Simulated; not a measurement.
# Te2Cu3O6Br2, a composed functional +U: a self-consistent calculation at fixed positions

Program: an electronic-structure code (development build), plane waves with its own PAW datasets. The cell is a slab in vacuum. It was generated, and needn't be a real material.

## Input

Lengths are in Å, energies in eV and positions fractional. Keys for the starting density, mixing and convergence are left out.

```yaml
crystal:
  lattice:
    - [8.178068, 0.0, 0.0]
    - [1.400597, -5.404054, 0.0]
    - [0.0, 0.0, 13.351324]
  atoms:
    - { symbol: Te, position: [0.840638, 0.880834, 0.250768], spin: 0.0 }
    - { symbol: Te, position: [0.282234, 0.463146, 0.133466], spin: 0.0 }
    - { symbol: Cu, position: [0.650397, 0.112004, 0.022201], spin: 1.0 }
    - { symbol: Cu, position: [0.48331, 0.230451, 0.349467], spin: 1.0 }
    - { symbol: O, position: [0.671249, 0.913933, 0.144884], spin: 0.0 }
    - { symbol: O, position: [0.389948, 0.689619, 0.081914], spin: 0.0 }
    - { symbol: O, position: [0.441122, 0.41075, 0.244675], spin: 0.0 }
    - { symbol: O, position: [0.733003, 0.647823, 0.29463], spin: 0.0 }
    - { symbol: Cu, position: [0.558357, 0.682459, 0.193743], spin: 1.0 }
    - { symbol: O, position: [0.382904, 0.191183, 0.061961], spin: 0.0 }
    - { symbol: O, position: [0.731091, 0.14419, 0.326582], spin: 0.0 }
    - { symbol: Br, position: [0.878553, 0.296251, 0.076783], spin: 0.0 }
    - { symbol: Br, position: [0.22895, 0.060308, 0.302028], spin: 0.0 }
kpoints:
  mp_grid: { grid: [3, 4, 1], shift: [0.0, 0.0, 0.0] }
magnetization:
  spin_polarized: true
scf:
  occupations: { method: gaussian, width: 0.0161 }
  lower_state_search: "off"
hamiltonian:
  pseudopotentials: { kind: paw }
  xc:
    exchange: { pbe: { weight: 1.0, kappa: 0.527, mu: 0.1326 } }
    correlation: { pbe: 1.0 }
  hubbard: { projectors: atomic, sites: [{ species: Cu, l: d, u_eff: 1.66 }] }
basis:
  ecutwfc: 420
```

## Result

- Free energy: -42361.4968 eV per cell, -3258.5767 eV per atom (its zero depends on the PAW datasets)
- Energy extrapolated to zero smearing: -42361.4968 eV per cell
- Valence electrons: 139
- k-points at the start of the run: 7
- Spin: collinear
- Total spin moment of the cell: about 1.0 μB

Electrons near each atom are the smooth valence density's integral over a sphere (radii in Å: Te 1.40, Cu 1.40, O 0.95, Br 1.40). The spheres may overlap, only waves up to 11 Å⁻¹ are summed, and the values aren't ionic charges. The spin moments are the program's own, from other spheres that don't overlap.

| Atom | Electrons | Spin moment, μB |
|---|---|---|
| Te 1 | 14.83 | 0.00 |
| Te 2 | 14.87 | 0.00 |
| Cu 3 | 18.24 | 0.26 |
| Cu 4 | 18.89 | 0.36 |
| O 5 | 5.66 | 0.08 |
| O 6 | 5.65 | 0.00 |
| O 7 | 5.75 | 0.07 |
| O 8 | 5.67 | 0.01 |
| Cu 9 | 18.87 | -0.18 |
| O 10 | 5.66 | 0.05 |
| O 11 | 5.68 | 0.06 |
| Br 12 | 6.00 | 0.04 |
| Br 13 | 5.99 | 0.06 |

Long-wave Fourier components of the smooth valence density, as its integral over the cell times exp(-iG·r), in electrons:

| h k l | d, Å | Re | Im |
|---|---|---|---|
| 0 0 1 | 13.351 | 38.2 | -98.3 |
| 1 0 0 | 7.917 | -53.4 | 22.2 |
| 1 0 1 | 6.809 | 0.29 | 41.5 |
| 1 0 -1 | 6.809 | -26.9 | -29.8 |
| 0 0 2 | 6.676 | -26.8 | -21.6 |
| 0 1 0 | 5.404 | 8.61 | -13.9 |
| 1 0 2 | 5.103 | -0.86 | 0.10 |
| 1 0 -2 | 5.103 | 9.75 | -11.0 |
| 1 1 0 | 5.098 | -4.62 | 38.6 |
| 0 1 1 | 5.009 | 2.06 | 1.02 |
| 0 1 -1 | 5.009 | -1.53 | 0.25 |
| 1 1 1 | 4.763 | 22.6 | 12.9 |
| 1 1 -1 | 4.763 | -18.0 | 3.18 |
| 0 0 3 | 4.450 | 17.6 | -3.62 |

This state isn't known to be the ground state.
